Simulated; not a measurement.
# K2NaAlBe6, r2SCAN: a self-consistent calculation at fixed positions

Program: an electronic-structure code (development build), plane waves with its own PAW datasets. The cell is a known structure type with other elements put in, at an estimated volume. It was generated, and needn't be a real material.

## Input

Lengths are in Å, energies in eV and positions fractional. Keys for the starting density, mixing and convergence are left out.

```yaml
crystal:
  lattice:
    - [0.0, 3.91388, 3.91388]
    - [3.91388, 0.0, 3.91388]
    - [3.91388, 3.91388, 0.0]
  atoms:
    - { symbol: K, position: [0.25, 0.25, 0.25] }
    - { symbol: K, position: [0.75, 0.75, 0.75] }
    - { symbol: Na, position: [0.5, 0.5, 0.5] }
    - { symbol: Al, position: [0.0, 0.0, 0.0] }
    - { symbol: Be, position: [0.7775, 0.2225, 0.2225] }
    - { symbol: Be, position: [0.2225, 0.7775, 0.2225] }
    - { symbol: Be, position: [0.2225, 0.7775, 0.7775] }
    - { symbol: Be, position: [0.7775, 0.2225, 0.7775] }
    - { symbol: Be, position: [0.2225, 0.2225, 0.7775] }
    - { symbol: Be, position: [0.7775, 0.7775, 0.2225] }
kpoints:
  mp_grid: { grid: [4, 4, 4], shift: [0.0, 0.0, 0.0] }
magnetization:
  spin_polarized: false
scf:
  occupations: { method: fermi_dirac }
  lower_state_search: "off"
hamiltonian:
  pseudopotentials: { kind: paw }
  xc: r2scan
basis:
  ecutwfc: 500
```

## Result

- Free energy: -5647.2049 eV per cell, -564.7205 eV per atom (its zero depends on the PAW datasets)
- Energy extrapolated to zero smearing: -5647.1336 eV per cell
- Valence electrons: 42
- k-points at the start of the run: 8
- Spin: not polarised

Electrons near each atom are the smooth valence density's integral over a sphere (radii in Å: K 1.40, Na 1.40, Al 1.40, Be 1.31). The spheres may overlap, only waves up to 11 Å⁻¹ are summed, and the values aren't ionic charges.

| Atom | Electrons |
|---|---|
| K 1 | 8.21 |
| K 2 | 8.21 |
| Na 3 | 9.22 |
| Al 4 | 4.35 |
| Be 5 | 2.17 |
| Be 6 | 2.17 |
| Be 7 | 2.17 |
| Be 8 | 2.17 |
| Be 9 | 2.17 |
| Be 10 | 2.17 |

Long-wave Fourier components of the smooth valence density, as its integral over the cell times exp(-iG·r), in electrons:

| h k l | d, Å | Re | Im |
|---|---|---|---|
| 0 0 1 | 4.519 | -4.72 | 0.00 |
| 0 1 0 | 4.519 | -4.72 | 0.00 |
| 1 0 0 | 4.519 | -4.72 | 0.00 |
| 1 1 1 | 4.519 | -4.72 | 0.00 |
| 0 1 1 | 3.914 | -1.68 | 0.00 |
| 1 0 1 | 3.914 | -1.68 | 0.00 |
| 1 1 0 | 3.914 | -1.68 | 0.00 |
| 0 1 -1 | 2.768 | 15.5 | 0.00 |
| 1 0 -1 | 2.768 | 15.5 | 0.00 |
| 1 1 2 | 2.768 | 15.5 | 0.00 |
| 1 2 1 | 2.768 | 15.5 | 0.00 |
| 1 -1 0 | 2.768 | 15.5 | 0.00 |
| 2 1 1 | 2.768 | 15.5 | 0.00 |
| 0 1 2 | 2.360 | -5.94 | 0.00 |

This state isn't known to be the ground state.
